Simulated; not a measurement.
# Tl4Hf2S6, r2SCAN with spin-orbit coupling: a self-consistent calculation at fixed positions

Program: an electronic-structure code (development build), plane waves with its own PAW datasets. The cell is a known structure type with other elements put in, at an estimated volume. It was generated, and needn't be a real material.

## Input

Lengths are in Å, energies in eV and positions fractional. Keys for the starting density, mixing and convergence are left out.

```yaml
crystal:
  lattice:
    - [8.040715, 0.0, 0.0]
    - [0.0, 3.824467, 0.0]
    - [-1.358051, 0.0, 10.348895]
  atoms:
    - { symbol: Tl, position: [0.06374, 0.25, 0.66029] }
    - { symbol: Tl, position: [0.93626, 0.75, 0.33971] }
    - { symbol: Tl, position: [0.75009, 0.25, 0.00227] }
    - { symbol: Tl, position: [0.24991, 0.75, 0.99773] }
    - { symbol: Hf, position: [0.41111, 0.25, 0.33548] }
    - { symbol: Hf, position: [0.58889, 0.75, 0.66452] }
    - { symbol: S, position: [0.1362, 0.25, 0.1927] }
    - { symbol: S, position: [0.8638, 0.75, 0.8073] }
    - { symbol: S, position: [0.4565, 0.25, 0.7868] }
    - { symbol: S, position: [0.5435, 0.75, 0.2132] }
    - { symbol: S, position: [0.6888, 0.25, 0.51506] }
    - { symbol: S, position: [0.3112, 0.75, 0.48494] }
kpoints:
  mp_grid: { grid: [3, 5, 2], shift: [0.5, 0.0, 0.5] }
magnetization:
  noncollinear: true
  spin_orbit: true
scf:
  occupations: { method: fermi_dirac }
hamiltonian:
  pseudopotentials: { kind: paw_fr }
  xc: r2scan
basis:
  ecutwfc: 500
```

## Result

- Free energy: -82564.2595 eV per cell, -6880.3550 eV per atom (its zero depends on the PAW datasets)
- Energy extrapolated to zero smearing: -82564.2593 eV per cell
- Valence electrons: 140
- k-points at the start of the run: 9
- Spin: spinor wavefunctions, with every site's spin moment under 0.01 μB

Electrons near each atom are the smooth valence density's integral over a sphere (radii in Å: Tl 1.40, Hf 1.40, S 1.32). The spheres may overlap, only waves up to 11 Å⁻¹ are summed, and the values aren't ionic charges.

| Atom | Electrons |
|---|---|
| Tl 1 | 11.16 |
| Tl 2 | 11.16 |
| Tl 3 | 11.17 |
| Tl 4 | 11.17 |
| Hf 5 | 23.76 |
| Hf 6 | 23.76 |
| S 7 | 5.33 |
| S 8 | 5.33 |
| S 9 | 5.35 |
| S 10 | 5.35 |
| S 11 | 5.40 |
| S 12 | 5.40 |

Long-wave Fourier components of the smooth valence density, as its integral over the cell times exp(-iG·r), in electrons:

| h k l | d, Å | Re | Im |
|---|---|---|---|
| 0 0 1 | 10.349 | -18.7 | 0.00 |
| 1 0 0 | 7.972 | -26.8 | 0.00 |
| 1 0 -1 | 6.755 | 32.6 | 0.00 |
| 1 0 1 | 5.952 | -5.66 | 0.00 |
| 0 0 2 | 5.174 | -15.6 | 0.00 |
| 1 0 -2 | 4.624 | -2.20 | 0.00 |
| 1 0 2 | 4.103 | 20.9 | 0.00 |
| 2 0 0 | 3.986 | 12.1 | 0.00 |
| 2 0 -1 | 3.894 | -57.0 | 0.00 |
| 0 1 1 | 3.587 | -18.4 | 0.00 |
| 0 1 -1 | 3.587 | 18.4 | 0.00 |
| 2 0 1 | 3.567 | 4.94 | 0.00 |
| 0 0 3 | 3.450 | 52.6 | 0.00 |
| 1 1 0 | 3.448 | -10.8 | 0.00 |

This state isn't known to be the ground state.
